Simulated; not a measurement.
# Sm2S8Ge2K2, PBEsol: a self-consistent calculation at fixed positions

Program: an electronic-structure code (development build), plane waves with its own PAW datasets. The cell is a known structure type with other elements put in, at an estimated volume. It was generated, and needn't be a real material.

## Input

Lengths are in Å, energies in eV and positions fractional. Keys for the starting density, mixing and convergence are left out.

```yaml
crystal:
  lattice:
    - [6.49311, 0.0, 0.0]
    - [0.0, 6.7034, 0.0]
    - [-2.685942, 0.0, 8.157334]
  atoms:
    - { symbol: Sm, position: [0.26828, 0.29671, 0.44717] }
    - { symbol: Sm, position: [0.73172, 0.79671, 0.55283] }
    - { symbol: S, position: [0.4918, 0.0366, 0.7121] }
    - { symbol: S, position: [0.5082, 0.5366, 0.2879] }
    - { symbol: S, position: [0.5356, 0.5204, 0.7271] }
    - { symbol: S, position: [0.4644, 0.0204, 0.2729] }
    - { symbol: Ge, position: [0.2825, 0.7623, 0.6787] }
    - { symbol: Ge, position: [0.7175, 0.2623, 0.3213] }
    - { symbol: S, position: [0.9173, 0.26, 0.154] }
    - { symbol: S, position: [0.0827, 0.76, 0.846] }
    - { symbol: S, position: [0.07, 0.7017, 0.4205] }
    - { symbol: S, position: [0.93, 0.2017, 0.5795] }
    - { symbol: K, position: [0.7537, 0.7864, 0.0623] }
    - { symbol: K, position: [0.2463, 0.2864, 0.9377] }
kpoints:
  mp_grid: { grid: [3, 3, 3], shift: [0.5, 0.5, 0.0] }
magnetization:
  spin_polarized: false
scf:
  occupations: { method: fermi_dirac }
  lower_state_search: "off"
hamiltonian:
  pseudopotentials: { kind: paw }
  xc: pbesol
basis:
  ecutwfc: 420
```

## Result

- Free energy: -34916.1810 eV per cell, -2494.0129 eV per atom (its zero depends on the PAW datasets)
- Energy extrapolated to zero smearing: -34915.3244 eV per cell
- Valence electrons: 126
- k-points at the start of the run: 10
- Spin: not polarised

Electrons near each atom are the smooth valence density's integral over a sphere (radii in Å: Sm 1.40, S 1.32, Ge 1.40, K 1.40). The spheres may overlap, only waves up to 11 Å⁻¹ are summed, and the values aren't ionic charges.

| Atom | Electrons |
|---|---|
| Sm 1 | 13.62 |
| Sm 2 | 13.62 |
| S 3 | 5.34 |
| S 4 | 5.34 |
| S 5 | 5.33 |
| S 6 | 5.33 |
| Ge 7 | 13.36 |
| Ge 8 | 13.36 |
| S 9 | 5.31 |
| S 10 | 5.31 |
| S 11 | 5.33 |
| S 12 | 5.33 |
| K 13 | 7.82 |
| K 14 | 7.82 |

Long-wave Fourier components of the smooth valence density, as its integral over the cell times exp(-iG·r), in electrons:

| h k l | d, Å | Re | Im |
|---|---|---|---|
| 0 0 1 | 8.157 | -31.0 | 0.00 |
| 1 0 0 | 6.167 | -9.72 | 0.00 |
| 1 0 -1 | 5.884 | -13.2 | 0.00 |
| 0 1 1 | 5.179 | -26.5 | 4.25 |
| 0 1 -1 | 5.179 | 26.5 | -4.25 |
| 1 1 0 | 4.539 | -5.45 | 6.53 |
| 1 -1 0 | 4.539 | 5.45 | 6.53 |
| 1 1 -1 | 4.422 | -2.96 | -4.44 |
| 1 -1 -1 | 4.422 | 2.96 | -4.44 |
| 1 0 1 | 4.313 | 23.1 | 0.00 |
| 0 0 2 | 4.079 | -0.59 | 0.00 |
| 1 0 -2 | 4.031 | 4.43 | 0.00 |
| 1 1 1 | 3.627 | 0.31 | -2.29 |
| 1 -1 1 | 3.627 | -0.31 | -2.29 |

This state isn't known to be the ground state.
